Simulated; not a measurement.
# Sn4Gd4Ni4, PBE: a self-consistent calculation at fixed positions

Program: an electronic-structure code (development build), plane waves with its own PAW datasets. The cell is strained, with displaced atoms. It was generated, and needn't be a real material.

## Input

Lengths are in Å, energies in eV and positions fractional. Keys for the starting density, mixing and convergence are left out.

```yaml
crystal:
  lattice:
    - [7.526145, -0.056553, -0.039584]
    - [-0.035009, 4.567065, -0.064456]
    - [-0.042024, -0.11054, 7.864155]
  atoms:
    - { symbol: Sn, position: [0.304536, 0.24843, 0.414687] }
    - { symbol: Sn, position: [0.198458, 0.749659, 0.907264] }
    - { symbol: Sn, position: [0.799115, 0.236726, 0.089905] }
    - { symbol: Sn, position: [0.698588, 0.763598, 0.593628] }
    - { symbol: Gd, position: [0.997712, 0.250044, 0.702968] }
    - { symbol: Gd, position: [0.493272, 0.758546, 0.19909] }
    - { symbol: Gd, position: [0.502307, 0.261239, 0.802858] }
    - { symbol: Gd, position: [0.008018, 0.749242, 0.295633] }
    - { symbol: Ni, position: [0.208328, 0.25518, 0.092214] }
    - { symbol: Ni, position: [0.299861, 0.745564, 0.584191] }
    - { symbol: Ni, position: [0.702733, 0.234524, 0.410284] }
    - { symbol: Ni, position: [0.802287, 0.75116, 0.905984] }
kpoints:
  mp_grid: { grid: [3, 4, 3], shift: [0.0, 0.5, 0.0] }
magnetization:
  spin_polarized: false
scf:
  occupations: { method: fermi_dirac }
  lower_state_search: "off"
hamiltonian:
  pseudopotentials: { kind: paw }
  xc: pbe
basis:
  ecutwfc: 420
```

## Result

- Free energy: -84763.6712 eV per cell, -7063.6393 eV per atom (its zero depends on the PAW datasets)
- Energy extrapolated to zero smearing: -84761.9085 eV per cell
- Valence electrons: 200
- k-points at the start of the run: 18
- Spin: not polarised

Electrons near each atom are the smooth valence density's integral over a sphere (radii in Å: Sn 1.40, Gd 1.40, Ni 1.38). The spheres may overlap, only waves up to 11 Å⁻¹ are summed, and the values aren't ionic charges.

| Atom | Electrons |
|---|---|
| Sn 1 | 12.40 |
| Sn 2 | 12.37 |
| Sn 3 | 12.37 |
| Sn 4 | 12.38 |
| Gd 5 | 15.81 |
| Gd 6 | 15.81 |
| Gd 7 | 15.82 |
| Gd 8 | 15.80 |
| Ni 9 | 17.45 |
| Ni 10 | 17.47 |
| Ni 11 | 17.44 |
| Ni 12 | 17.47 |

Long-wave Fourier components of the smooth valence density, as its integral over the cell times exp(-iG·r), in electrons:

| h k l | d, Å | Re | Im |
|---|---|---|---|
| 0 0 1 | 7.862 | 0.23 | 0.30 |
| 1 0 0 | 7.525 | -0.74 | -1.14 |
| 1 0 -1 | 5.466 | 13.4 | -0.49 |
| 1 0 1 | 5.407 | 8.39 | 1.03 |
| 0 1 0 | 4.565 | 2.31 | 0.09 |
| 0 1 -1 | 3.997 | 3.96 | 1.97 |
| 0 0 2 | 3.931 | 0.95 | 0.38 |
| 1 -1 0 | 3.930 | -1.84 | 2.85 |
| 0 1 1 | 3.900 | -6.84 | -2.37 |
| 1 1 0 | 3.877 | 1.21 | 4.92 |
| 2 0 0 | 3.763 | -30.9 | 1.92 |
| 1 -1 1 | 3.542 | 18.6 | 0.89 |
| 1 1 -1 | 3.519 | -17.7 | 0.03 |
| 1 0 -2 | 3.500 | 16.7 | -1.79 |

This state isn't known to be the ground state.
